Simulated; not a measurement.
# Co3Nd2, r2SCAN: a self-consistent calculation at fixed positions

Program: an electronic-structure code (development build), plane waves with its own PAW datasets. The cell is a known structure type with other elements put in, then strained and with its atoms displaced. It was generated, and needn't be a real material.

## Input

Lengths are in Å, energies in eV and positions fractional. Keys for the starting density, mixing and convergence are left out.

```yaml
crystal:
  lattice:
    - [-2.054562, 2.6377, 4.184673]
    - [4.193141, 0.032323, 0.019528]
    - [2.097937, 2.744349, -4.232598]
  atoms:
    - { symbol: Co, position: [0.713867, 0.50499, 0.739022] }
    - { symbol: Co, position: [0.268685, 0.497835, 0.2914] }
    - { symbol: Co, position: [0.008348, 0.985475, 0.017983] }
    - { symbol: Nd, position: [0.291583, 0.784056, 0.705742] }
    - { symbol: Nd, position: [0.707572, 0.189502, 0.302635] }
kpoints:
  mp_grid: { grid: [4, 5, 4], shift: [0.5, 0.0, 0.0] }
magnetization:
  spin_polarized: false
scf:
  occupations: { method: gaussian, width: 0.0127 }
  lower_state_search: standard
hamiltonian:
  pseudopotentials: { kind: paw }
  xc: r2scan
basis:
  ecutwfc: 500
```

## Result

- Free energy: -30078.0343 eV per cell, -6015.6069 eV per atom (its zero depends on the PAW datasets)
- Energy extrapolated to zero smearing: -30078.0329 eV per cell
- Valence electrons: 79
- k-points at the start of the run: 40
- Spin: not polarised

Electrons near each atom are the smooth valence density's integral over a sphere (radii in Å: Co 1.39, Nd 1.40). The spheres may overlap, only waves up to 11 Å⁻¹ are summed, and the values aren't ionic charges.

| Atom | Electrons |
|---|---|
| Co 1 | 16.70 |
| Co 2 | 16.73 |
| Co 3 | 16.55 |
| Nd 4 | 11.60 |
| Nd 5 | 11.60 |

Long-wave Fourier components of the smooth valence density, as its integral over the cell times exp(-iG·r), in electrons:

| h k l | d, Å | Re | Im |
|---|---|---|---|
| 0 0 1 | 4.574 | 4.04 | -1.05 |
| 1 0 0 | 4.500 | 4.66 | -1.07 |
| 1 0 -1 | 4.218 | 27.8 | 4.81 |
| 0 1 0 | 3.769 | -9.15 | 1.93 |
| 1 -1 -1 | 3.740 | -9.13 | -5.12 |
| 0 1 1 | 3.333 | 2.31 | -1.53 |
| 1 -1 0 | 3.282 | 3.74 | -0.40 |
| 1 0 1 | 2.691 | 0.57 | -1.32 |
| 1 -1 -2 | 2.619 | 23.7 | 1.51 |
| 0 1 -1 | 2.614 | 24.5 | 3.71 |
| 1 1 0 | 2.611 | 24.1 | 1.39 |
| 2 -1 -1 | 2.567 | 25.0 | -0.42 |
| 1 0 -2 | 2.510 | 15.3 | 1.50 |
| 2 0 -1 | 2.474 | 14.5 | -0.49 |

This state isn't known to be the ground state.
